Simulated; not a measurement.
# B4P2Zn10, r2SCAN: a self-consistent calculation at fixed positions

Program: an electronic-structure code (development build), plane waves with its own PAW datasets. The cell is a known structure type with other elements put in, at an estimated volume. It was generated, and needn't be a real material.

## Input

Lengths are in Å, energies in eV and positions fractional. Keys for the starting density, mixing and convergence are left out.

```yaml
crystal:
  lattice:
    - [0.0, 5.812965, 0.0]
    - [5.812965, 0.0, 0.0]
    - [2.906483, 2.906483, -5.477887]
  atoms:
    - { symbol: B, position: [0.875, 0.375, 0.0] }
    - { symbol: B, position: [0.375, 0.125, 0.0] }
    - { symbol: B, position: [0.125, 0.625, 0.0] }
    - { symbol: B, position: [0.625, 0.875, 0.0] }
    - { symbol: P, position: [0.25, 0.25, 0.5] }
    - { symbol: P, position: [0.75, 0.75, 0.5] }
    - { symbol: Zn, position: [0.0, 0.0, 0.0] }
    - { symbol: Zn, position: [0.5, 0.5, 0.0] }
    - { symbol: Zn, position: [0.809, 0.309, 0.72] }
    - { symbol: Zn, position: [0.309, 0.471, 0.72] }
    - { symbol: Zn, position: [0.471, 0.971, 0.72] }
    - { symbol: Zn, position: [0.971, 0.809, 0.72] }
    - { symbol: Zn, position: [0.691, 0.529, 0.28] }
    - { symbol: Zn, position: [0.191, 0.691, 0.28] }
    - { symbol: Zn, position: [0.029, 0.191, 0.28] }
    - { symbol: Zn, position: [0.529, 0.029, 0.28] }
kpoints:
  mp_grid: { grid: [4, 4, 4], shift: [0.0, 0.0, 0.0] }
magnetization:
  spin_polarized: false
scf:
  occupations: { method: fermi_dirac }
  lower_state_search: "off"
hamiltonian:
  pseudopotentials: { kind: paw }
  xc: r2scan
basis:
  ecutwfc: 500
```

## Result

- Free energy: -35392.1303 eV per cell, -2212.0081 eV per atom (its zero depends on the PAW datasets)
- Energy extrapolated to zero smearing: -35392.0222 eV per cell
- Valence electrons: 142
- k-points at the start of the run: 13
- Spin: not polarised

Electrons near each atom are the smooth valence density's integral over a sphere (radii in Å: B 1.15, P 1.39, Zn 1.40). The spheres may overlap, only waves up to 11 Å⁻¹ are summed, and the values aren't ionic charges.

| Atom | Electrons |
|---|---|
| B 1 | 2.89 |
| B 2 | 2.89 |
| B 3 | 2.89 |
| B 4 | 2.89 |
| P 5 | 4.90 |
| P 6 | 4.90 |
| Zn 7 | 11.78 |
| Zn 8 | 11.78 |
| Zn 9 | 11.64 |
| Zn 10 | 11.64 |
| Zn 11 | 11.64 |
| Zn 12 | 11.64 |
| Zn 13 | 11.64 |
| Zn 14 | 11.64 |
| Zn 15 | 11.64 |
| Zn 16 | 11.64 |

Long-wave Fourier components of the smooth valence density, as its integral over the cell times exp(-iG·r), in electrons:

| h k l | d, Å | Re | Im |
|---|---|---|---|
| 0 0 1 | 5.478 | 7.61 | 0.00 |
| 1 1 1 | 4.110 | 2.88 | 0.00 |
| 1 -1 0 | 4.110 | 2.88 | 0.00 |
| 1 1 0 | 3.288 | 13.4 | 0.00 |
| 1 -1 -1 | 3.288 | 13.4 | 0.00 |
| 1 1 2 | 3.288 | 13.4 | 0.00 |
| 1 -1 1 | 3.288 | 13.4 | 0.00 |
| 0 2 1 | 2.906 | -15.1 | 0.00 |
| 2 0 1 | 2.906 | -15.1 | 0.00 |
| 0 0 2 | 2.739 | -35.9 | 0.00 |
| 2 0 0 | 2.567 | 18.9 | 0.00 |
| 0 2 0 | 2.567 | 18.9 | 0.00 |
| 0 2 2 | 2.567 | 18.9 | 0.00 |
| 2 0 2 | 2.567 | 18.9 | 0.00 |

This state isn't known to be the ground state.
